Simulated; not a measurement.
# EuRu2Al9, PBE: a self-consistent calculation at fixed positions

Program: an electronic-structure code (development build), plane waves with its own PAW datasets. The cell is a known structure type with other elements put in, at an estimated volume. It was generated, and needn't be a real material.

## Input

Lengths are in Å, energies in eV and positions fractional. Keys for the starting density, mixing and convergence are left out.

```yaml
crystal:
  lattice:
    - [7.855409, 0.0, 0.0]
    - [-3.927704, 6.802984, 0.0]
    - [0.0, 0.0, 3.893246]
  atoms:
    - { symbol: Eu, position: [0.0, 0.0, 0.0] }
    - { symbol: Ru, position: [0.3333, 0.6667, 0.0] }
    - { symbol: Ru, position: [0.6666, 0.3333, 0.0] }
    - { symbol: Al, position: [0.5, 0.0, 0.0] }
    - { symbol: Al, position: [0.5, 0.5, 0.0] }
    - { symbol: Al, position: [0.0, 0.5, 0.0] }
    - { symbol: Al, position: [0.21273, 0.42546, 0.5] }
    - { symbol: Al, position: [0.78727, 0.21273, 0.5] }
    - { symbol: Al, position: [0.57454, 0.78727, 0.5] }
    - { symbol: Al, position: [0.78727, 0.57454, 0.5] }
    - { symbol: Al, position: [0.21273, 0.78727, 0.5] }
    - { symbol: Al, position: [0.42546, 0.21273, 0.5] }
kpoints:
  mp_grid: { grid: [3, 3, 5], shift: [0.0, 0.0, 0.0] }
magnetization:
  spin_polarized: false
scf:
  occupations: { method: gaussian, width: 0.219 }
  lower_state_search: "off"
hamiltonian:
  pseudopotentials: { kind: paw }
  xc: pbe
basis:
  ecutwfc: 420
```

## Result

- Free energy: -25358.7801 eV per cell, -2113.2317 eV per atom (its zero depends on the PAW datasets)
- Energy extrapolated to zero smearing: -25358.3887 eV per cell
- Valence electrons: 76
- k-points at the start of the run: 12
- Spin: not polarised

Electrons near each atom are the smooth valence density's integral over a sphere (radii in Å: Eu 1.40, Ru 1.40, Al 1.40). The spheres may overlap, only waves up to 11 Å⁻¹ are summed, and the values aren't ionic charges.

| Atom | Electrons |
|---|---|
| Eu 1 | 14.66 |
| Ru 2 | 15.92 |
| Ru 3 | 15.92 |
| Al 4 | 2.74 |
| Al 5 | 2.74 |
| Al 6 | 2.74 |
| Al 7 | 2.29 |
| Al 8 | 2.29 |
| Al 9 | 2.29 |
| Al 10 | 2.29 |
| Al 11 | 2.29 |
| Al 12 | 2.29 |

Long-wave Fourier components of the smooth valence density, as its integral over the cell times exp(-iG·r), in electrons:

| h k l | d, Å | Re | Im |
|---|---|---|---|
| 0 1 0 | 6.803 | -3.80 | 0.00 |
| 1 -1 0 | 6.803 | -3.80 | 0.00 |
| 1 0 0 | 6.803 | -3.80 | 0.00 |
| 1 1 0 | 3.928 | 33.7 | 0.01 |
| 1 -2 0 | 3.928 | 33.7 | 0.01 |
| 2 -1 0 | 3.928 | 33.7 | 0.02 |
| 0 0 1 | 3.893 | 31.8 | 0.00 |
| 0 2 0 | 3.401 | 0.33 | 0.00 |
| 2 -2 0 | 3.401 | 0.34 | -0.01 |
| 2 0 0 | 3.401 | 0.34 | -0.01 |
| 0 1 1 | 3.379 | -0.45 | 0.00 |
| 0 1 -1 | 3.379 | -0.45 | 0.00 |
| 1 -1 1 | 3.379 | -0.46 | 0.00 |
| 1 -1 -1 | 3.379 | -0.46 | 0.00 |

This state isn't known to be the ground state.
